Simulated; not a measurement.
# Nd2Nb2O8, r2SCAN: a self-consistent calculation at fixed positions

Program: an electronic-structure code (development build), plane waves with its own PAW datasets. The cell is a known structure type with other elements put in, at an estimated volume. It was generated, and needn't be a real material.

## Input

Lengths are in Å, energies in eV and positions fractional. Keys for the starting density, mixing and convergence are left out.

```yaml
crystal:
  lattice:
    - [3.593172, 5.643056, 0.0]
    - [3.593172, -5.643056, 0.0]
    - [3.320135, 0.0, -3.883243]
  atoms:
    - { symbol: Nd, position: [0.62963, 0.37037, 0.75] }
    - { symbol: Nd, position: [0.37037, 0.62963, 0.25] }
    - { symbol: Nb, position: [0.10286, 0.89714, 0.75] }
    - { symbol: Nb, position: [0.89714, 0.10286, 0.25] }
    - { symbol: O, position: [0.7304, 0.7966, 0.6891] }
    - { symbol: O, position: [0.2034, 0.2696, 0.8109] }
    - { symbol: O, position: [0.2696, 0.2034, 0.3109] }
    - { symbol: O, position: [0.7966, 0.7304, 0.1891] }
    - { symbol: O, position: [0.3534, 0.9434, 0.8417] }
    - { symbol: O, position: [0.0566, 0.6466, 0.6583] }
    - { symbol: O, position: [0.6466, 0.0566, 0.1583] }
    - { symbol: O, position: [0.9434, 0.3534, 0.3417] }
kpoints:
  mp_grid: { grid: [4, 4, 5], shift: [0.0, 0.0, 0.0] }
magnetization:
  spin_polarized: false
scf:
  occupations: { method: gaussian, width: 0.2005 }
  lower_state_search: standard
hamiltonian:
  pseudopotentials: { kind: paw }
  xc: r2scan
basis:
  ecutwfc: 500
```

## Result

- Free energy: -28379.9446 eV per cell, -2364.9954 eV per atom (its zero depends on the PAW datasets)
- Energy extrapolated to zero smearing: -28379.6324 eV per cell
- Valence electrons: 102
- k-points at the start of the run: 27
- Spin: not polarised

Electrons near each atom are the smooth valence density's integral over a sphere (radii in Å: Nd 1.40, Nb 1.40, O 0.95). The spheres may overlap, only waves up to 11 Å⁻¹ are summed, and the values aren't ionic charges.

| Atom | Electrons |
|---|---|
| Nd 1 | 11.45 |
| Nd 2 | 11.45 |
| Nb 3 | 12.45 |
| Nb 4 | 12.45 |
| O 5 | 5.80 |
| O 6 | 5.80 |
| O 7 | 5.80 |
| O 8 | 5.80 |
| O 9 | 5.81 |
| O 10 | 5.81 |
| O 11 | 5.81 |
| O 12 | 5.81 |

Long-wave Fourier components of the smooth valence density, as its integral over the cell times exp(-iG·r), in electrons:

| h k l | d, Å | Re | Im |
|---|---|---|---|
| 1 -1 0 | 5.643 | 5.94 | 0.00 |
| 0 1 0 | 4.917 | 7.10 | 0.00 |
| 1 0 0 | 4.917 | 7.10 | 0.00 |
| 1 0 1 | 4.642 | -0.23 | 0.00 |
| 0 1 1 | 4.642 | 0.23 | 0.00 |
| 1 -1 1 | 3.199 | 29.1 | 0.00 |
| 1 -1 -1 | 3.199 | -29.1 | 0.00 |
| 1 -2 0 | 3.098 | -1.64 | 0.00 |
| 2 -1 0 | 3.098 | -1.64 | 0.00 |
| 1 -2 -1 | 3.026 | -6.28 | 0.00 |
| 2 -1 1 | 3.026 | 6.28 | 0.00 |
| 0 2 1 | 3.026 | -25.8 | 0.00 |
| 2 0 1 | 3.026 | 25.8 | 0.00 |
| 2 -2 0 | 2.821 | -3.40 | 0.00 |

This state isn't known to be the ground state.
